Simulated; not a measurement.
# In5WYb, a composed functional: a self-consistent calculation at fixed positions

Program: an electronic-structure code (development build), plane waves with its own PAW datasets. The cell is a known structure type with other elements put in, at an estimated volume. It was generated, and needn't be a real material.

## Input

Lengths are in Å, energies in eV and positions fractional. Keys for the starting density, mixing and convergence are left out.

```yaml
crystal:
  lattice:
    - [4.67973647, 0.0, 0.0]
    - [0.0, 4.67973647, 0.0]
    - [0.0, 0.0, 7.49845919]
  atoms:
    - { symbol: In, position: [0.5, 0.5, 0.0] }
    - { symbol: W, position: [0.0, 0.0, 0.5] }
    - { symbol: In, position: [0.5, 0.0, 0.29974] }
    - { symbol: In, position: [0.0, 0.5, 0.29974] }
    - { symbol: In, position: [0.5, 0.0, 0.70026] }
    - { symbol: In, position: [0.0, 0.5, 0.70026] }
    - { symbol: Yb, position: [0.0, 0.0, 0.0] }
kpoints:
  mp_grid: { grid: [4, 4, 3], shift: [0.0, 0.0, 0.0] }
magnetization:
  spin_polarized: false
scf:
  occupations: { method: gaussian, width: 0.0454 }
  lower_state_search: "off"
hamiltonian:
  pseudopotentials: { kind: paw }
  xc:
    exchange: { pbe: { weight: 1.0, kappa: 0.741, mu: 0.106 } }
    correlation: pbesol
basis:
  ecutwfc: 420
```

## Result

- Free energy: -51427.4078 eV per cell, -7346.7725 eV per atom (its zero depends on the PAW datasets)
- Energy extrapolated to zero smearing: -51427.4064 eV per cell
- Valence electrons: 103
- k-points at the start of the run: 12
- Spin: not polarised

Electrons near each atom are the smooth valence density's integral over a sphere (radii in Å: In 1.40, W 1.40, Yb 1.40). The spheres may overlap, only waves up to 11 Å⁻¹ are summed, and the values aren't ionic charges.

| Atom | Electrons |
|---|---|
| In 1 | 11.48 |
| W 2 | 12.46 |
| In 3 | 11.58 |
| In 4 | 11.58 |
| In 5 | 11.58 |
| In 6 | 11.58 |
| Yb 7 | 22.06 |

Long-wave Fourier components of the smooth valence density, as its integral over the cell times exp(-iG·r), in electrons:

| h k l | d, Å | Re | Im |
|---|---|---|---|
| 0 0 1 | 7.498 | 6.99 | 0.00 |
| 0 1 0 | 4.680 | 20.6 | 0.00 |
| 1 0 0 | 4.680 | 20.6 | 0.00 |
| 0 1 1 | 3.970 | 0.04 | 0.00 |
| 0 1 -1 | 3.970 | 0.04 | 0.00 |
| 1 0 1 | 3.970 | 0.04 | 0.00 |
| 1 0 -1 | 3.970 | 0.04 | 0.00 |
| 0 0 2 | 3.749 | 7.55 | 0.00 |
| 1 1 0 | 3.309 | 0.89 | 0.00 |
| 1 -1 0 | 3.309 | 0.89 | 0.00 |
| 1 1 1 | 3.027 | 26.0 | 0.00 |
| 1 1 -1 | 3.027 | 26.0 | 0.00 |
| 1 -1 1 | 3.027 | 26.0 | 0.00 |
| 1 -1 -1 | 3.027 | 26.0 | 0.00 |

This state isn't known to be the ground state.
